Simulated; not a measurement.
# TbB2Co3, r2SCAN: a self-consistent calculation at fixed positions

Program: an electronic-structure code (development build), plane waves with its own PAW datasets. The cell is a known structure type with other elements put in, at an estimated volume. It was generated, and needn't be a real material.

## Input

Lengths are in Å, energies in eV and positions fractional. Keys for the starting density, mixing and convergence are left out.

```yaml
crystal:
  lattice:
    - [2.511233, 4.349579, 0.0]
    - [-2.511233, 4.349579, 0.0]
    - [0.0, 0.0, 3.008134]
  atoms:
    - { symbol: Tb, position: [0.0, 0.0, 0.0] }
    - { symbol: B, position: [0.3333, 0.3334, 0.0] }
    - { symbol: B, position: [0.6666, 0.6667, 0.0] }
    - { symbol: Co, position: [0.5, 0.5, 0.5] }
    - { symbol: Co, position: [0.5, 0.0, 0.5] }
    - { symbol: Co, position: [0.0, 0.5, 0.5] }
kpoints:
  mp_grid: { grid: [4, 4, 6], shift: [0.0, 0.0, 0.0] }
magnetization:
  spin_polarized: false
scf:
  occupations: { method: tetrahedron }
hamiltonian:
  pseudopotentials: { kind: paw }
  xc: r2scan
basis:
  ecutwfc: 500
```

## Result

- Free energy: -25661.1853 eV per cell, -4276.8642 eV per atom (its zero depends on the PAW datasets)
- Valence electrons: 76
- k-points at the start of the run: 52 (the crystal's symmetry wasn't imposed)
- Spin: not polarised

Electrons near each atom are the smooth valence density's integral over a sphere (radii in Å: Tb 1.40, B 1.15, Co 1.39). The spheres may overlap, only waves up to 11 Å⁻¹ are summed, and the values aren't ionic charges.

| Atom | Electrons |
|---|---|
| Tb 1 | 16.88 |
| B 2 | 2.99 |
| B 3 | 2.99 |
| Co 4 | 17.39 |
| Co 5 | 17.39 |
| Co 6 | 17.39 |

Long-wave Fourier components of the smooth valence density, as its integral over the cell times exp(-iG·r), in electrons:

| h k l | d, Å | Re | Im |
|---|---|---|---|
| 0 1 0 | 4.350 | -2.12 | 0.00 |
| 1 0 0 | 4.350 | -2.12 | 0.00 |
| 1 1 0 | 4.350 | -2.12 | 0.00 |
| 0 0 1 | 3.008 | -23.6 | 0.00 |
| 1 -1 0 | 2.511 | 0.34 | 0.00 |
| 1 2 0 | 2.511 | 0.34 | 0.00 |
| 2 1 0 | 2.511 | 0.34 | 0.00 |
| 0 1 1 | 2.474 | 20.1 | 0.00 |
| 0 1 -1 | 2.474 | 20.1 | 0.00 |
| 1 0 1 | 2.474 | 20.1 | 0.00 |
| 1 0 -1 | 2.474 | 20.1 | 0.00 |
| 1 1 1 | 2.474 | 20.1 | 0.00 |
| 1 1 -1 | 2.474 | 20.1 | 0.00 |
| 0 2 0 | 2.175 | 38.4 | 0.00 |

This state isn't known to be the ground state.
